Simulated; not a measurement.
# Ca2Au4Pb8, a composed functional: a self-consistent calculation at fixed positions

Program: an electronic-structure code (development build), plane waves with its own PAW datasets. The cell is a known structure type with other elements put in, at an estimated volume. It was generated, and needn't be a real material.

## Input

Lengths are in Å, energies in eV and positions fractional. Keys for the starting density, mixing and convergence are left out.

```yaml
crystal:
  lattice:
    - [0.0, 7.622178, 0.0]
    - [7.622178, 0.0, 0.0]
    - [3.811089, 3.811089, -6.393193]
  atoms:
    - { symbol: Ca, position: [0.375, 0.125, 0.75] }
    - { symbol: Ca, position: [0.625, 0.875, 0.25] }
    - { symbol: Au, position: [0.5, 0.5, 0.0] }
    - { symbol: Au, position: [0.0, 0.5, 0.5] }
    - { symbol: Au, position: [0.0, 0.5, 0.0] }
    - { symbol: Au, position: [0.0, 0.0, 0.5] }
    - { symbol: Pb, position: [0.3714, 0.4786, 0.35] }
    - { symbol: Pb, position: [0.9786, 0.2786, 0.85] }
    - { symbol: Pb, position: [0.7786, 0.1714, 0.35] }
    - { symbol: Pb, position: [0.6714, 0.8714, 0.85] }
    - { symbol: Pb, position: [0.6286, 0.5214, 0.65] }
    - { symbol: Pb, position: [0.0214, 0.7214, 0.15] }
    - { symbol: Pb, position: [0.2214, 0.8286, 0.65] }
    - { symbol: Pb, position: [0.3286, 0.1286, 0.15] }
kpoints:
  mp_grid: { grid: [3, 3, 3], shift: [0.0, 0.0, 0.5] }
magnetization:
  spin_polarized: false
scf:
  occupations: { method: fermi_dirac, width: 0.0465 }
  lower_state_search: "off"
hamiltonian:
  pseudopotentials: { kind: paw }
  xc: { exchange: { rpbe: 0.79, pbe: 0.21 }, correlation: pbesol }
basis:
  ecutwfc: 420
```

## Result

- Free energy: -151825.0049 eV per cell, -10844.6432 eV per atom (its zero depends on the PAW datasets)
- Energy extrapolated to zero smearing: -151824.9833 eV per cell
- Valence electrons: 208
- k-points at the start of the run: 6
- Spin: not polarised

Electrons near each atom are the smooth valence density's integral over a sphere (radii in Å: Ca 1.40, Au 1.40, Pb 1.40). The spheres may overlap, only waves up to 11 Å⁻¹ are summed, and the values aren't ionic charges.

| Atom | Electrons |
|---|---|
| Ca 1 | 8.54 |
| Ca 2 | 8.54 |
| Au 3 | 18.20 |
| Au 4 | 18.20 |
| Au 5 | 18.20 |
| Au 6 | 18.20 |
| Pb 7 | 12.24 |
| Pb 8 | 12.24 |
| Pb 9 | 12.24 |
| Pb 10 | 12.24 |
| Pb 11 | 12.24 |
| Pb 12 | 12.24 |
| Pb 13 | 12.24 |
| Pb 14 | 12.24 |

Long-wave Fourier components of the smooth valence density, as its integral over the cell times exp(-iG·r), in electrons:

| h k l | d, Å | Re | Im |
|---|---|---|---|
| 0 1 0 | 6.547 | -22.2 | 0.00 |
| 0 1 1 | 6.547 | -22.2 | 0.00 |
| 1 0 0 | 6.547 | 22.2 | 0.00 |
| 1 0 1 | 6.547 | -22.2 | 0.00 |
| 1 1 0 | 4.121 | -3.55 | 0.00 |
| 1 1 2 | 4.121 | 3.55 | 0.00 |
| 1 -1 1 | 4.121 | 3.55 | 0.00 |
| 1 -1 -1 | 4.121 | -3.55 | 0.00 |
| 0 2 1 | 3.811 | -30.4 | 0.00 |
| 2 0 1 | 3.811 | 30.4 | 0.00 |
| 0 1 2 | 3.720 | -14.6 | 0.00 |
| 0 1 -1 | 3.720 | -14.6 | 0.00 |
| 1 0 2 | 3.720 | 14.6 | 0.00 |
| 1 0 -1 | 3.720 | -14.6 | 0.00 |

This state isn't known to be the ground state.
